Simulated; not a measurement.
# Ag2Al2S4, PBE: a self-consistent calculation at fixed positions

Program: an electronic-structure code (development build), plane waves with its own PAW datasets. The cell is disordered. It was generated, and needn't be a real material.

## Input

Lengths are in Å, energies in eV and positions fractional. Keys for the starting density, mixing and convergence are left out.

```yaml
crystal:
  lattice:
    - [6.435099, -1.063392, 0.957523]
    - [0.034735, 5.954005, -0.244451]
    - [0.422253, -0.828576, 4.969912]
  atoms:
    - { symbol: Ag, position: [0.107693, 0.715909, 0.160994] }
    - { symbol: Ag, position: [0.925499, 0.396641, 0.62984] }
    - { symbol: Al, position: [0.762579, 0.887526, 0.663114] }
    - { symbol: Al, position: [0.560631, 0.598065, 0.074089] }
    - { symbol: S, position: [0.11444, 0.115532, 0.899365] }
    - { symbol: S, position: [0.423454, 0.972766, 0.473828] }
    - { symbol: S, position: [0.37956, 0.549686, 0.619676] }
    - { symbol: S, position: [0.724538, 0.218956, 0.152719] }
kpoints:
  mp_grid: { grid: [3, 3, 4], shift: [0.0, 0.0, 0.5] }
magnetization:
  spin_polarized: false
scf:
  occupations: { method: fermi_dirac }
  lower_state_search: "off"
hamiltonian:
  pseudopotentials: { kind: paw }
  xc: pbe
basis:
  ecutwfc: 420
```

## Result

- Free energy: -19861.4787 eV per cell, -2482.6848 eV per atom (its zero depends on the PAW datasets)
- Energy extrapolated to zero smearing: -19861.4190 eV per cell
- Valence electrons: 68
- k-points at the start of the run: 18
- Spin: not polarised

Electrons near each atom are the smooth valence density's integral over a sphere (radii in Å: Ag 1.40, Al 1.40, S 1.32). The spheres may overlap, only waves up to 11 Å⁻¹ are summed, and the values aren't ionic charges.

| Atom | Electrons |
|---|---|
| Ag 1 | 17.80 |
| Ag 2 | 17.81 |
| Al 3 | 1.63 |
| Al 4 | 1.65 |
| S 5 | 4.99 |
| S 6 | 5.00 |
| S 7 | 5.07 |
| S 8 | 5.04 |

Long-wave Fourier components of the smooth valence density, as the integral over the cell of the density times exp(-iG·r), in electrons:

| h k l | d, Å | Re | Im |
|---|---|---|---|
| 1 0 0 | 6.338 | 21.9 | -4.40 |
| 0 1 0 | 5.795 | -12.4 | 2.94 |
| 0 0 1 | 4.823 | -3.37 | -0.01 |
| 1 -1 0 | 4.549 | -27.2 | -3.26 |
| 1 0 1 | 4.338 | -4.08 | -4.79 |
| 0 1 -1 | 4.064 | -9.34 | 15.4 |
| 1 1 0 | 4.048 | 4.47 | -3.19 |
| 1 -1 1 | 3.942 | -5.30 | -1.72 |
| 1 0 -1 | 3.479 | 10.1 | -6.76 |
| 0 1 1 | 3.430 | 22.0 | 1.72 |
| 2 0 0 | 3.169 | 9.91 | -1.20 |
| 1 1 1 | 3.139 | 28.6 | 3.46 |
| 1 1 -1 | 3.064 | -9.71 | 21.6 |
| 2 0 1 | 2.974 | -24.4 | -15.3 |

This state isn't known to be the ground state.
